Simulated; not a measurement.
# F3KCa, a composed functional: a self-consistent calculation at fixed positions

Program: an electronic-structure code (development build), plane waves with its own PAW datasets. The cell is a known structure type with other elements put in, then strained and with its atoms displaced. It was generated, and needn't be a real material.

## Input

Lengths are in Å, energies in eV and positions fractional. Keys for the starting density, mixing and convergence are left out.

```yaml
crystal:
  lattice:
    - [4.35321, -0.058403, -0.007806]
    - [-0.058403, 4.416577, 0.000587]
    - [-0.007806, 0.000587, 4.411393]
  atoms:
    - { symbol: F, position: [0.008451, 0.44491, 0.486414] }
    - { symbol: F, position: [0.597361, 0.949326, 0.468117] }
    - { symbol: F, position: [0.489729, 0.55294, 0.98899] }
    - { symbol: K, position: [0.974475, 0.003166, 0.985023] }
    - { symbol: Ca, position: [0.458673, 0.472822, 0.50616] }
kpoints:
  mp_grid: { grid: [4, 4, 4], shift: [0.0, 0.5, 0.0] }
magnetization:
  spin_polarized: false
scf:
  occupations: { method: fermi_dirac, width: 0.0205 }
  lower_state_search: "off"
hamiltonian:
  pseudopotentials: { kind: paw }
  xc: { exchange: { pbe: 0.22, rpbe: 0.78 }, correlation: lyp }
basis:
  ecutwfc: 420
```

## Result

- Free energy: -5805.3489 eV per cell, -1161.0698 eV per atom (its zero depends on the PAW datasets)
- Energy extrapolated to zero smearing: -5805.3489 eV per cell
- Valence electrons: 40
- k-points at the start of the run: 32
- Spin: not polarised

Electrons near each atom are the smooth valence density's integral over a sphere (radii in Å: F 0.96, K 1.40, Ca 1.40). The spheres may overlap, only waves up to 11 Å⁻¹ are summed, and the values aren't ionic charges.

| Atom | Electrons |
|---|---|
| F 1 | 6.75 |
| F 2 | 6.72 |
| F 3 | 6.72 |
| K 4 | 7.80 |
| Ca 5 | 8.86 |

Long-wave Fourier components of the smooth valence density, as its integral over the cell times exp(-iG·r), in electrons:

| h k l | d, Å | Re | Im |
|---|---|---|---|
| 0 1 0 | 4.415 | -6.61 | 0.59 |
| 0 0 1 | 4.411 | -7.02 | -0.50 |
| 1 0 0 | 4.352 | -5.78 | 2.16 |
| 1 -1 0 | 3.142 | 7.65 | 10.5 |
| 0 1 1 | 3.121 | 5.75 | 2.21 |
| 0 1 -1 | 3.120 | 5.54 | 3.67 |
| 1 0 -1 | 3.104 | 3.40 | -1.27 |
| 1 0 1 | 3.093 | 4.63 | -0.64 |
| 1 1 0 | 3.059 | 4.98 | 1.65 |
| 1 -1 -1 | 2.562 | 10.8 | -5.56 |
| 1 -1 1 | 2.556 | 12.2 | -1.73 |
| 1 1 -1 | 2.517 | 13.8 | -5.00 |
| 1 1 1 | 2.511 | 14.0 | -0.49 |
| 0 2 0 | 2.208 | 17.9 | 4.04 |

This state isn't known to be the ground state.
